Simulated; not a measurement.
# Cs2Be2Zn2Sb6, PBE with spin-orbit coupling: a self-consistent calculation at fixed positions

Program: an electronic-structure code (development build), plane waves with its own PAW datasets. The cell is a known structure type with other elements put in, then strained and with its atoms displaced. It was generated, and needn't be a real material.

## Input

Lengths are in Å, energies in eV and positions fractional. Keys for the starting density, mixing and convergence are left out.

```yaml
crystal:
  lattice:
    - [4.292262, -0.00459, 0.026941]
    - [2.154539, -7.875055, 0.087893]
    - [-0.071774, 0.108233, -11.50366]
  atoms:
    - { symbol: Cs, position: [0.744863, 0.512229, 0.752013] }
    - { symbol: Cs, position: [0.24131, 0.485807, 0.254629] }
    - { symbol: Be, position: [0.996927, 0.999227, 0.002951] }
    - { symbol: Be, position: [0.987131, 0.999078, 0.499802] }
    - { symbol: Zn, position: [0.466082, 0.090402, 0.753492] }
    - { symbol: Zn, position: [0.538349, 0.917624, 0.253344] }
    - { symbol: Sb, position: [0.359675, 0.247654, 0.939097] }
    - { symbol: Sb, position: [0.631834, 0.734896, 0.439011] }
    - { symbol: Sb, position: [0.628067, 0.74689, 0.064068] }
    - { symbol: Sb, position: [0.370423, 0.263844, 0.562489] }
    - { symbol: Sb, position: [0.059428, 0.885389, 0.752826] }
    - { symbol: Sb, position: [0.938756, 0.121233, 0.249736] }
kpoints:
  mp_grid: { grid: [4, 3, 2], shift: [0.5, 0.0, 0.0] }
magnetization:
  noncollinear: true
  spin_orbit: true
scf:
  occupations: { method: fermi_dirac, width: 0.0256 }
hamiltonian:
  pseudopotentials: { kind: paw_fr }
  xc: pbe
basis:
  ecutwfc: 420
```

## Result

- Free energy: -57090.4559 eV per cell, -4757.5380 eV per atom (its zero depends on the PAW datasets)
- Energy extrapolated to zero smearing: -57090.4445 eV per cell
- Valence electrons: 136
- k-points at the start of the run: 12
- Spin: spinor wavefunctions, with every site's spin moment under 0.01 μB

Electrons near each atom are the smooth valence density's integral over a sphere (radii in Å: Cs 1.40, Be 1.31, Zn 1.40, Sb 1.40). The spheres may overlap, only waves up to 11 Å⁻¹ are summed, and the values aren't ionic charges.

| Atom | Electrons |
|---|---|
| Cs 1 | 6.71 |
| Cs 2 | 6.71 |
| Be 3 | 1.20 |
| Be 4 | 1.15 |
| Zn 5 | 11.43 |
| Zn 6 | 11.38 |
| Sb 7 | 13.03 |
| Sb 8 | 13.00 |
| Sb 9 | 13.00 |
| Sb 10 | 12.99 |
| Sb 11 | 13.03 |
| Sb 12 | 13.05 |

Long-wave Fourier components of the smooth valence density, as its integral over the cell times exp(-iG·r), in electrons:

| h k l | d, Å | Re | Im |
|---|---|---|---|
| 0 0 1 | 11.501 | 0.09 | -0.18 |
| 0 1 0 | 7.872 | 25.4 | -0.99 |
| 0 1 -1 | 6.554 | -9.91 | -0.47 |
| 0 1 1 | 6.440 | 14.8 | 0.03 |
| 0 0 2 | 5.751 | -20.7 | 1.28 |
| 0 1 -2 | 4.686 | -23.2 | -0.07 |
| 0 1 2 | 4.602 | -23.2 | 1.47 |
| 1 1 0 | 4.143 | -28.2 | -0.40 |
| 1 0 0 | 4.139 | -26.3 | 0.02 |
| 0 2 0 | 3.936 | -21.1 | -1.30 |
| 1 1 -1 | 3.919 | 14.7 | -1.41 |
| 1 0 -1 | 3.903 | -14.6 | -0.55 |
| 1 0 1 | 3.886 | 15.7 | -0.89 |
| 1 1 1 | 3.877 | -17.2 | -0.27 |

This state isn't known to be the ground state.
